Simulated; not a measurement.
# GaTa4Se8, r2SCAN: a self-consistent calculation at fixed positions

Program: an electronic-structure code (development build), plane waves with its own PAW datasets. The cell is disordered. It was generated, and needn't be a real material.

## Input

Lengths are in Å, energies in eV and positions fractional. Keys for the starting density, mixing and convergence are left out.

```yaml
crystal:
  lattice:
    - [6.29249, -0.235303, 0.500709]
    - [-0.170411, 6.814888, 0.74471]
    - [0.853141, 0.02603, 7.045183]
  atoms:
    - { symbol: Ga, position: [0.684766, 0.497965, 0.949346] }
    - { symbol: Ta, position: [0.287495, 0.108184, 0.381974] }
    - { symbol: Ta, position: [0.741108, 0.066244, 0.005578] }
    - { symbol: Ta, position: [0.082871, 0.657848, 0.062542] }
    - { symbol: Ta, position: [0.481963, 0.682486, 0.292088] }
    - { symbol: Se, position: [0.364736, 0.546502, 0.710275] }
    - { symbol: Se, position: [0.983791, 0.852016, 0.702519] }
    - { symbol: Se, position: [0.89335, 0.283732, 0.2948] }
    - { symbol: Se, position: [0.223926, 0.123683, 0.863754] }
    - { symbol: Se, position: [0.688947, 0.305708, 0.648035] }
    - { symbol: Se, position: [0.869661, 0.895588, 0.36579] }
    - { symbol: Se, position: [0.027123, 0.557846, 0.489282] }
    - { symbol: Se, position: [0.536855, 0.935451, 0.664552] }
kpoints:
  mp_grid: { grid: [3, 3, 3], shift: [0.0, 0.0, 0.0] }
magnetization:
  spin_polarized: false
scf:
  occupations: { method: fermi_dirac }
  lower_state_search: "off"
hamiltonian:
  pseudopotentials: { kind: paw }
  xc: r2scan
total_charge: 1
basis:
  ecutwfc: 500
```

## Result

- Free energy: -87392.0624 eV per cell, -6722.4663 eV per atom (its zero depends on the PAW datasets)
- Energy extrapolated to zero smearing: -87391.8664 eV per cell
- Valence electrons: 192
- k-points at the start of the run: 14
- Spin: not polarised

Electrons near each atom are the smooth valence density's integral over a sphere (radii in Å: Ga 1.40, Ta 1.40, Se 1.40). The spheres may overlap, only waves up to 11 Å⁻¹ are summed, and the values aren't ionic charges.

| Atom | Electrons |
|---|---|
| Ga 1 | 11.78 |
| Ta 2 | 10.56 |
| Ta 3 | 10.65 |
| Ta 4 | 10.63 |
| Ta 5 | 10.65 |
| Se 6 | 14.89 |
| Se 7 | 15.00 |
| Se 8 | 15.02 |
| Se 9 | 14.80 |
| Se 10 | 15.03 |
| Se 11 | 15.06 |
| Se 12 | 15.00 |
| Se 13 | 14.90 |

Long-wave Fourier components of the smooth valence density, as its integral over the cell times exp(-iG·r), in electrons:

| h k l | d, Å | Re | Im |
|---|---|---|---|
| 0 0 1 | 6.904 | -21.3 | 18.4 |
| 0 1 0 | 6.797 | 4.68 | 5.37 |
| 1 0 0 | 6.173 | 13.9 | 14.5 |
| 0 1 1 | 5.168 | -1.23 | -4.56 |
| 1 0 1 | 5.159 | 3.42 | -21.6 |
| 1 -1 0 | 4.755 | -7.23 | -3.81 |
| 0 1 -1 | 4.574 | -0.97 | -8.44 |
| 1 1 0 | 4.405 | 10.8 | 7.96 |
| 1 0 -1 | 4.193 | -15.1 | 19.6 |
| 1 1 1 | 4.163 | -4.36 | -2.95 |
| 1 -1 1 | 4.057 | 27.6 | -1.32 |
| 1 -1 -1 | 3.788 | -6.50 | -11.6 |
| 0 0 2 | 3.452 | -15.8 | 8.19 |
| 0 2 0 | 3.398 | 15.0 | -6.98 |

This state isn't known to be the ground state.
